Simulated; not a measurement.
# Na, PBE: a self-consistent calculation at fixed positions

Program: an electronic-structure code (development build), plane waves with its own PAW datasets. The system is an isolated atom, molecule or cluster in a periodic box.

## Input

Lengths are in Å, energies in eV and positions fractional. Keys for the starting density, mixing and convergence are left out.

```yaml
crystal:
  lattice:
    - [8.313416, 0.0, 0.0]
    - [0.0, 10.431483, 0.0]
    - [0.0, 0.0, 11.532476]
  atoms:
    - { symbol: Na, position: [0.951926, 0.569239, 0.986026] }
kpoints:
  mp_grid: { grid: [1, 1, 1], shift: [0.0, 0.0, 0.0] }
magnetization:
  spin_polarized: false
scf:
  occupations: { method: cold, width: 0.012 }
  lower_state_search: "off"
hamiltonian:
  pseudopotentials: { kind: paw }
  xc: pbe
basis:
  ecutwfc: 420
```

## Result

- Free energy: -1485.1786 eV per cell, -1485.1786 eV per atom (its zero depends on the PAW datasets)
- Energy extrapolated to zero smearing: -1485.1773 eV per cell
- Valence electrons: 9
- k-points at the start of the run: 1
- Spin: not polarised

Electrons near each atom are the smooth valence density's integral over a sphere (radii in Å: Na 1.40). The spheres may overlap, only waves up to 11 Å⁻¹ are summed, and the values aren't ionic charges.

| Atom | Electrons |
|---|---|
| Na 1 | 8.15 |

Long-wave Fourier components of the smooth valence density, as its integral over the cell times exp(-iG·r), in electrons:

| h k l | d, Å | Re | Im |
|---|---|---|---|
| 0 0 1 | 11.533 | 8.62 | 0.76 |
| 0 1 0 | 10.431 | -7.78 | 3.62 |
| 1 0 0 | 8.313 | 7.97 | 2.48 |
| 0 1 1 | 7.736 | -7.82 | 2.83 |
| 0 1 -1 | 7.736 | -7.20 | 4.15 |
| 1 0 1 | 6.744 | 7.52 | 3.09 |
| 1 0 -1 | 6.744 | 7.94 | 1.73 |
| 1 1 0 | 6.501 | -8.00 | 1.07 |
| 1 -1 0 | 6.501 | -5.98 | -5.43 |
| 0 0 2 | 5.766 | 7.82 | 1.39 |
| 1 1 1 | 5.663 | -7.88 | 0.36 |
| 1 1 -1 | 5.663 | -7.70 | 1.73 |
| 1 -1 1 | 5.663 | -5.36 | -5.80 |
| 1 -1 -1 | 5.663 | -6.28 | -4.77 |

This state isn't known to be the ground state.
